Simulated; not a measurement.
# NiNdSn, PBE: a self-consistent calculation at fixed positions

Program: an electronic-structure code (development build), plane waves with its own PAW datasets. The cell is a known structure type with other elements put in, at an estimated volume. It was generated, and needn't be a real material.

## Input

Lengths are in Å, energies in eV and positions fractional. Keys for the starting density, mixing and convergence are left out.

```yaml
crystal:
  lattice:
    - [0.0, 3.28156969, 3.28156969]
    - [3.28156969, 0.0, 3.28156969]
    - [3.28156969, 3.28156969, 0.0]
  atoms:
    - { symbol: Ni, position: [0.25, 0.25, 0.25] }
    - { symbol: Nd, position: [0.5, 0.5, 0.5] }
    - { symbol: Sn, position: [0.0, 0.0, 0.0] }
kpoints:
  mp_grid: { grid: [5, 5, 5], shift: [0.0, 0.0, 0.0] }
magnetization:
  spin_polarized: true
scf:
  occupations: { method: fermi_dirac, width: 0.0148 }
hamiltonian:
  pseudopotentials: { kind: paw }
  xc: pbe
basis:
  ecutwfc: 420
```

## Result

- Free energy: -19196.4073 eV per cell, -6398.8024 eV per atom (its zero depends on the PAW datasets)
- Energy extrapolated to zero smearing: -19196.4042 eV per cell
- Valence electrons: 46
- k-points at the start of the run: 63 (the crystal's symmetry wasn't imposed)
- Spin: collinear
- Total spin moment of the cell: about 3.6 μB

Electrons near each atom are the smooth valence density's integral over a sphere (radii in Å: Ni 1.38, Nd 1.40, Sn 1.40). The spheres may overlap, only waves up to 11 Å⁻¹ are summed, and the values aren't ionic charges. The spin moments are the program's own, from other spheres that don't overlap.

| Atom | Electrons | Spin moment, μB |
|---|---|---|
| Ni 1 | 17.64 | 0.07 |
| Nd 2 | 11.57 | 3.15 |
| Sn 3 | 12.29 | 0.05 |

Long-wave Fourier components of the smooth valence density, as the integral over the cell of the density times exp(-iG·r), in electrons:

| h k l | d, Å | Re | Im |
|---|---|---|---|
| 0 0 1 | 3.789 | 1.33 | -15.0 |
| 0 1 0 | 3.789 | 1.33 | -15.0 |
| 1 0 0 | 3.789 | 1.33 | -15.0 |
| 1 1 1 | 3.789 | 1.33 | 15.0 |
| 0 1 1 | 3.282 | 1.85 | -0.01 |
| 1 0 1 | 3.282 | 1.85 | 0.01 |
| 1 1 0 | 3.282 | 1.85 | -0.01 |
| 0 1 -1 | 2.320 | 22.4 | 0.01 |
| 1 0 -1 | 2.320 | 22.4 | 0.00 |
| 1 1 2 | 2.320 | 22.4 | 0.00 |
| 1 2 1 | 2.320 | 22.4 | 0.01 |
| 1 -1 0 | 2.320 | 22.4 | -0.01 |
| 2 1 1 | 2.320 | 22.4 | 0.00 |
| 0 1 2 | 1.979 | 2.01 | 10.3 |

This state isn't known to be the ground state. An open f shell has many self-consistent states, and a run often ends in a higher one.
